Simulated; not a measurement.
# Mg2Se2Te, r2SCAN: a self-consistent calculation at fixed positions

Program: an electronic-structure code (development build), plane waves with its own PAW datasets. The cell is a known structure type with other elements put in, then strained and with its atoms displaced. It was generated, and needn't be a real material.

## Input

Lengths are in Å, energies in eV and positions fractional. Keys for the starting density, mixing and convergence are left out.

```yaml
crystal:
  lattice:
    - [3.917855, 0.095308, -0.125818]
    - [-1.876388, 3.306737, 0.028353]
    - [-2.223547, 0.97783, 8.802827]
  atoms:
    - { symbol: Mg, position: [0.412735, 0.635969, 0.189055] }
    - { symbol: Mg, position: [0.574259, 0.378912, 0.794926] }
    - { symbol: Se, position: [0.190548, 0.815745, 0.630533] }
    - { symbol: Se, position: [0.767616, 0.229877, 0.369153] }
    - { symbol: Te, position: [0.995415, 0.014214, 0.988971] }
kpoints:
  mp_grid: { grid: [5, 5, 2], shift: [0.5, 0.0, 0.0] }
magnetization:
  spin_polarized: false
scf:
  occupations: { method: fermi_dirac, width: 0.056 }
  lower_state_search: "off"
hamiltonian:
  pseudopotentials: { kind: paw }
  xc: r2scan
basis:
  ecutwfc: 500
```

## Result

- Free energy: -21806.6050 eV per cell, -4361.3210 eV per atom (its zero depends on the PAW datasets)
- Energy extrapolated to zero smearing: -21806.5800 eV per cell
- Valence electrons: 68
- k-points at the start of the run: 26
- Spin: not polarised

Electrons near each atom are the smooth valence density's integral over a sphere (radii in Å: Mg 1.40, Se 1.40, Te 1.40). The spheres may overlap, only waves up to 11 Å⁻¹ are summed, and the values aren't ionic charges.

| Atom | Electrons |
|---|---|
| Mg 1 | 8.95 |
| Mg 2 | 9.03 |
| Se 3 | 14.91 |
| Se 4 | 14.87 |
| Te 5 | 14.33 |

Long-wave Fourier components of the smooth valence density, as its integral over the cell times exp(-iG·r), in electrons:

| h k l | d, Å | Re | Im |
|---|---|---|---|
| 0 0 1 | 8.736 | 0.20 | 1.32 |
| 0 0 2 | 4.368 | -2.60 | 0.40 |
| 1 0 -1 | 3.391 | -7.29 | -3.10 |
| 1 0 0 | 3.390 | 2.96 | 0.50 |
| 0 1 0 | 3.332 | 6.20 | -1.33 |
| 1 -1 -1 | 3.300 | 3.20 | 1.52 |
| 0 1 1 | 3.232 | -3.28 | 2.69 |
| 1 -1 0 | 3.173 | -5.50 | -3.89 |
| 1 -1 -2 | 3.009 | 9.82 | 3.22 |
| 0 1 -1 | 3.006 | 7.89 | -1.91 |
| 1 0 -2 | 2.973 | 43.4 | 0.79 |
| 1 0 1 | 2.971 | 10.7 | 1.54 |
| 0 0 3 | 2.912 | 14.2 | 0.19 |
| 0 1 2 | 2.800 | 41.6 | -1.57 |

This state isn't known to be the ground state.
